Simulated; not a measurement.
# SiLiGa, PBE: a self-consistent calculation at fixed positions

Program: an electronic-structure code (development build), plane waves with its own PAW datasets. The cell matches entry 1522611 of the Crystallography Open Database, at 1.036 times its volume per atom.

## Input

Lengths are in Å, energies in eV and positions fractional. Keys for the starting density, mixing and convergence are left out.

```yaml
crystal:
  lattice:
    - [0.0, 3.081351, 3.081351]
    - [3.081351, 0.0, 3.081351]
    - [3.081351, 3.081351, 0.0]
  atoms:
    - { symbol: Si, position: [0.5, 0.5, 0.5] }
    - { symbol: Li, position: [0.0, 0.0, 0.0] }
    - { symbol: Ga, position: [0.25, 0.25, 0.25] }
kpoints:
  mp_grid: { grid: [5, 5, 5], shift: [0.0, 0.0, 0.0] }
magnetization:
  spin_polarized: false
scf:
  occupations: { method: methfessel_paxton, width: 0.1249 }
  lower_state_search: "off"
hamiltonian:
  pseudopotentials: { kind: paw }
  xc: pbe
basis:
  ecutwfc: 420
```

## Result

- Free energy: -4623.7653 eV per cell, -1541.2551 eV per atom (its zero depends on the PAW datasets)
- Energy extrapolated to zero smearing: -4623.7647 eV per cell
- Valence electrons: 20
- k-points at the start of the run: 10
- Spin: not polarised

Electrons near each atom are the smooth valence density's integral over a sphere (radii in Å: Si 1.40, Li 1.40, Ga 1.40). The spheres may overlap, only waves up to 11 Å⁻¹ are summed, and the values aren't ionic charges.

| Atom | Electrons |
|---|---|
| Si 1 | 3.03 |
| Li 2 | 2.60 |
| Ga 3 | 12.09 |

Long-wave Fourier components of the smooth valence density, as its integral over the cell times exp(-iG·r), in electrons:

| h k l | d, Å | Re | Im |
|---|---|---|---|
| 0 0 1 | 3.558 | 0.38 | -9.89 |
| 0 1 0 | 3.558 | 0.38 | -9.89 |
| 1 0 0 | 3.558 | 0.38 | -9.89 |
| 1 1 1 | 3.558 | 0.38 | 9.89 |
| 0 1 1 | 3.081 | -6.24 | 0.00 |
| 1 0 1 | 3.081 | -6.24 | 0.00 |
| 1 1 0 | 3.081 | -6.24 | 0.00 |
| 0 1 -1 | 2.179 | 9.05 | 0.00 |
| 1 0 -1 | 2.179 | 9.05 | 0.00 |
| 1 1 2 | 2.179 | 9.05 | 0.00 |
| 1 2 1 | 2.179 | 9.05 | 0.00 |
| 1 -1 0 | 2.179 | 9.05 | 0.00 |
| 2 1 1 | 2.179 | 9.05 | 0.00 |
| 0 1 2 | 1.858 | 1.55 | 6.45 |

This state isn't known to be the ground state.
